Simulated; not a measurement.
# K2In2Te4, PBE: a self-consistent calculation at fixed positions

Program: an electronic-structure code (development build), plane waves with its own PAW datasets. The cell matches entry 2001367 of the Crystallography Open Database, at 1.032 times its volume per atom.

## Input

Lengths are in Å, energies in eV and positions fractional. Keys for the starting density, mixing and convergence are left out.

```yaml
crystal:
  lattice:
    - [-4.343831, 4.343831, 3.694126]
    - [4.343831, -4.343831, 3.694126]
    - [4.343831, 4.343831, -3.694126]
  atoms:
    - { symbol: K, position: [0.25, 0.25, 0.0] }
    - { symbol: K, position: [0.75, 0.75, 0.0] }
    - { symbol: In, position: [0.75, 0.25, 0.5] }
    - { symbol: In, position: [0.25, 0.75, 0.5] }
    - { symbol: Te, position: [0.17544, 0.32456, 0.5] }
    - { symbol: Te, position: [0.32456, 0.82456, 0.14912] }
    - { symbol: Te, position: [0.82456, 0.67544, 0.5] }
    - { symbol: Te, position: [0.67544, 0.17544, 0.85088] }
kpoints:
  mp_grid: { grid: [3, 3, 3], shift: [0.0, 0.0, 0.0] }
magnetization:
  spin_polarized: false
scf:
  occupations: { method: fermi_dirac }
  lower_state_search: "off"
hamiltonian:
  pseudopotentials: { kind: paw }
  xc: pbe
basis:
  ecutwfc: 420
```

## Result

- Free energy: -42196.7124 eV per cell, -5274.5890 eV per atom (its zero depends on the PAW datasets)
- Energy extrapolated to zero smearing: -42196.7121 eV per cell
- Valence electrons: 108
- k-points at the start of the run: 6
- Spin: not polarised

Electrons near each atom are the smooth valence density's integral over a sphere (radii in Å: K 1.40, In 1.40, Te 1.40). The spheres may overlap, only waves up to 11 Å⁻¹ are summed, and the values aren't ionic charges.

| Atom | Electrons |
|---|---|
| K 1 | 7.82 |
| K 2 | 7.82 |
| In 3 | 11.42 |
| In 4 | 11.42 |
| Te 5 | 14.13 |
| Te 6 | 14.13 |
| Te 7 | 14.13 |
| Te 8 | 14.13 |

Long-wave Fourier components of the smooth valence density, as its integral over the cell times exp(-iG·r), in electrons:

| h k l | d, Å | Re | Im |
|---|---|---|---|
| 0 0 1 | 6.143 | -18.5 | 0.00 |
| 1 -1 0 | 6.143 | -18.5 | 0.00 |
| 1 -1 1 | 4.344 | 3.55 | 0.00 |
| 1 -1 -1 | 4.344 | 3.55 | 0.00 |
| 1 1 -1 | 3.694 | 15.1 | 0.00 |
| 0 1 1 | 3.439 | 30.2 | 0.00 |
| 0 1 -2 | 3.439 | -30.2 | 0.00 |
| 1 0 1 | 3.439 | -30.2 | 0.00 |
| 1 0 -2 | 3.439 | 30.2 | 0.00 |
| 1 -2 0 | 3.439 | -30.2 | 0.00 |
| 1 -2 1 | 3.439 | 30.2 | 0.00 |
| 2 -1 0 | 3.439 | 30.2 | 0.00 |
| 2 -1 -1 | 3.439 | -30.2 | 0.00 |
| 0 2 -1 | 3.166 | -2.85 | 0.00 |

This state isn't known to be the ground state.
